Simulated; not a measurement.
# S2Rb, r2SCANh: a self-consistent calculation at fixed positions

Program: an electronic-structure code (development build), plane waves with its own PAW datasets. The cell is a crystal's, with a point defect. It was generated, and needn't be a real material.

## Input

Lengths are in Å, energies in eV and positions fractional. Keys for the starting density, mixing and convergence are left out.

```yaml
crystal:
  lattice:
    - [4.011327, -0.03688, 0.020901]
    - [-2.037602, 3.647518, 0.040423]
    - [0.060751, -2.308481, 7.186905]
  atoms:
    - { symbol: S, position: [0.172458, 0.39096, 0.66466] }
    - { symbol: S, position: [0.794921, 0.554646, 0.286516] }
    - { symbol: Rb, position: [0.9765, 0.962204, 0.973347] }
kpoints:
  mp_grid: { grid: [3, 3, 2], shift: [0, 0, 0] }
magnetization:
  spin_polarized: false
scf:
  occupations: { method: fermi_dirac, width: 0.0367 }
hamiltonian:
  pseudopotentials: { kind: paw }
  xc: r2scanh
basis:
  ecutwfc: 500
```

## Result

The hybrid ran on the mesh above. Its free energy and density were then corrected to a 5×5×3 mesh, by adding the change that an r2SCAN run showed between the two meshes.

- Free energy: -5086.2503 eV per cell, -1695.4168 eV per atom (its zero depends on the PAW datasets)
- Valence electrons: 21
- k-points at the start of the run: 10
- Spin: not polarised

Electrons near each atom are the smooth valence density's integral over a sphere (radii in Å: S 1.32, Rb 1.40). The spheres may overlap, only waves up to 11 Å⁻¹ are summed, and the values aren't ionic charges.

| Atom | Electrons |
|---|---|
| S 1 | 4.83 |
| S 2 | 4.82 |
| Rb 3 | 7.49 |

Long-wave Fourier components of the smooth valence density, as its integral over the cell times exp(-iG·r), in electrons:

| h k l | d, Å | Re | Im |
|---|---|---|---|
| 0 0 1 | 7.218 | 3.50 | 0.65 |
| 0 0 2 | 3.609 | 0.17 | 0.20 |
| 0 1 -1 | 3.561 | 4.13 | 0.34 |
| 1 -1 0 | 3.494 | 5.73 | -0.49 |
| 0 1 0 | 3.470 | -0.66 | 0.22 |
| 1 0 0 | 3.452 | 7.17 | 0.96 |
| 1 -1 1 | 3.358 | -1.03 | -0.12 |
| 1 0 -1 | 3.293 | -1.10 | 0.20 |
| 0 1 -2 | 2.973 | 8.85 | -1.05 |
| 1 -1 -1 | 2.968 | 8.22 | -2.00 |
| 1 0 1 | 2.962 | 7.40 | 2.19 |
| 0 1 1 | 2.822 | 6.76 | 2.60 |
| 1 -1 2 | 2.733 | 5.84 | 1.44 |
| 1 0 -2 | 2.683 | 4.84 | -0.94 |

This state isn't known to be the ground state.
